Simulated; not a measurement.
# ZnCl2, PBE: a self-consistent calculation at fixed positions

Program: an electronic-structure code (development build), plane waves with its own PAW datasets. The cell is a known structure type with other elements put in, then strained and with its atoms displaced. It was generated, and needn't be a real material.

## Input

Lengths are in Å, energies in eV and positions fractional. Keys for the starting density, mixing and convergence are left out.

```yaml
crystal:
  lattice:
    - [3.742291, 0.002742, -0.016514]
    - [-1.868771, 3.209682, 0.017669]
    - [-0.025412, 0.016724, 5.749954]
  atoms:
    - { symbol: Zn, position: [0.971757, 0.953585, 0.994696] }
    - { symbol: Cl, position: [0.325298, 0.680664, 0.250676] }
    - { symbol: Cl, position: [0.662591, 0.319734, 0.747298] }
kpoints:
  mp_grid: { grid: [6, 6, 3], shift: [0.5, 0.0, 0.5] }
magnetization:
  spin_polarized: false
scf:
  occupations: { method: methfessel_paxton, width: 0.02 }
  lower_state_search: "off"
hamiltonian:
  pseudopotentials: { kind: paw }
  xc: pbe
basis:
  ecutwfc: 420
```

## Result

- Free energy: -5481.0861 eV per cell, -1827.0287 eV per atom (its zero depends on the PAW datasets)
- Energy extrapolated to zero smearing: -5481.0861 eV per cell
- Valence electrons: 26
- k-points at the start of the run: 54
- Spin: not polarised

Electrons near each atom are the smooth valence density's integral over a sphere (radii in Å: Zn 1.40, Cl 1.28). The spheres may overlap, only waves up to 11 Å⁻¹ are summed, and the values aren't ionic charges.

| Atom | Electrons |
|---|---|
| Zn 1 | 10.88 |
| Cl 2 | 6.17 |
| Cl 3 | 6.17 |

Long-wave Fourier components of the smooth valence density, as its integral over the cell times exp(-iG·r), in electrons:

| h k l | d, Å | Re | Im |
|---|---|---|---|
| 0 0 1 | 5.750 | 10.4 | 0.34 |
| 1 0 0 | 3.235 | 4.75 | 1.39 |
| 1 -1 0 | 3.231 | 4.09 | -1.17 |
| 0 1 0 | 3.211 | 5.03 | 2.49 |
| 0 0 2 | 2.875 | 1.64 | 0.47 |
| 1 -1 -1 | 2.830 | 2.81 | -1.38 |
| 1 0 -1 | 2.825 | 13.6 | 1.34 |
| 1 0 1 | 2.814 | 2.36 | 1.46 |
| 0 1 1 | 2.811 | 13.4 | 2.61 |
| 1 -1 1 | 2.804 | 13.1 | -0.41 |
| 0 1 -1 | 2.796 | 2.09 | 2.13 |
| 1 -1 -2 | 2.159 | 8.77 | -1.18 |
| 1 0 -2 | 2.154 | 8.52 | 0.81 |
| 0 1 2 | 2.148 | 7.87 | 2.43 |

This state isn't known to be the ground state.
